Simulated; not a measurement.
# B4Br6, PBE with spin-orbit coupling: a self-consistent calculation at fixed positions

Program: an electronic-structure code (development build), plane waves with its own PAW datasets. The cell is a known structure type with other elements put in, at an estimated volume. It was generated, and needn't be a real material.

## Input

Lengths are in Å, energies in eV and positions fractional. Keys for the starting density, mixing and convergence are left out.

```yaml
crystal:
  lattice:
    - [-4.441568, 0.0, 4.203722]
    - [4.441568, 0.0, 4.203722]
    - [0.0, 6.680613, 4.203722]
  atoms:
    - { symbol: B, position: [0.75, 0.25, 0.5] }
    - { symbol: B, position: [0.25, 0.75, 0.5] }
    - { symbol: Br, position: [0.1246, 0.1246, 0.1424] }
    - { symbol: Br, position: [0.267, 0.267, 0.8576] }
    - { symbol: Br, position: [0.8754, 0.8754, 0.8576] }
    - { symbol: Br, position: [0.733, 0.733, 0.1424] }
    - { symbol: Br, position: [0.8565, 0.8565, 0.287] }
    - { symbol: Br, position: [0.1435, 0.1435, 0.713] }
    - { symbol: B, position: [0.71227, 0.28773, 0.0] }
    - { symbol: B, position: [0.28773, 0.71227, 0.0] }
kpoints:
  mp_grid: { grid: [3, 3, 3], shift: [0.5, 0.5, 0.0] }
magnetization:
  noncollinear: true
  spin_orbit: true
scf:
  occupations: { method: fermi_dirac }
hamiltonian:
  pseudopotentials: { kind: paw_fr }
  xc: pbe
basis:
  ecutwfc: 420
```

## Result

- Free energy: -17272.3394 eV per cell, -1727.2339 eV per atom (its zero depends on the PAW datasets)
- Energy extrapolated to zero smearing: -17272.1718 eV per cell
- Valence electrons: 54
- k-points at the start of the run: 8
- Spin: spinor wavefunctions, with every site's spin moment under 0.01 μB

Electrons near each atom are the smooth valence density's integral over a sphere (radii in Å: B 1.15, Br 1.40). The spheres may overlap, only waves up to 11 Å⁻¹ are summed, and the values aren't ionic charges.

| Atom | Electrons |
|---|---|
| B 1 | 1.91 |
| B 2 | 1.91 |
| Br 3 | 7.35 |
| Br 4 | 7.35 |
| Br 5 | 7.35 |
| Br 6 | 7.35 |
| Br 7 | 7.34 |
| Br 8 | 7.34 |
| B 9 | 1.97 |
| B 10 | 1.97 |

Long-wave Fourier components of the smooth valence density, as its integral over the cell times exp(-iG·r), in electrons:

| h k l | d, Å | Re | Im |
|---|---|---|---|
| 0 0 1 | 6.681 | 11.7 | 0.00 |
| 0 1 0 | 5.554 | 11.7 | 0.00 |
| 0 1 1 | 5.554 | 11.7 | 0.00 |
| 1 0 0 | 5.554 | 11.7 | 0.00 |
| 1 0 1 | 5.554 | 11.7 | 0.00 |
| 1 -1 0 | 4.442 | 19.4 | 0.00 |
| 1 1 1 | 4.204 | -4.67 | 0.00 |
| 1 -1 1 | 3.699 | 7.92 | 0.00 |
| 1 -1 -1 | 3.699 | 7.92 | 0.00 |
| 0 1 2 | 3.598 | -6.25 | 0.00 |
| 0 1 -1 | 3.598 | -6.25 | 0.00 |
| 1 0 2 | 3.598 | -6.25 | 0.00 |
| 1 0 -1 | 3.598 | -6.25 | 0.00 |
| 1 1 0 | 3.558 | -2.49 | 0.00 |

This state isn't known to be the ground state.
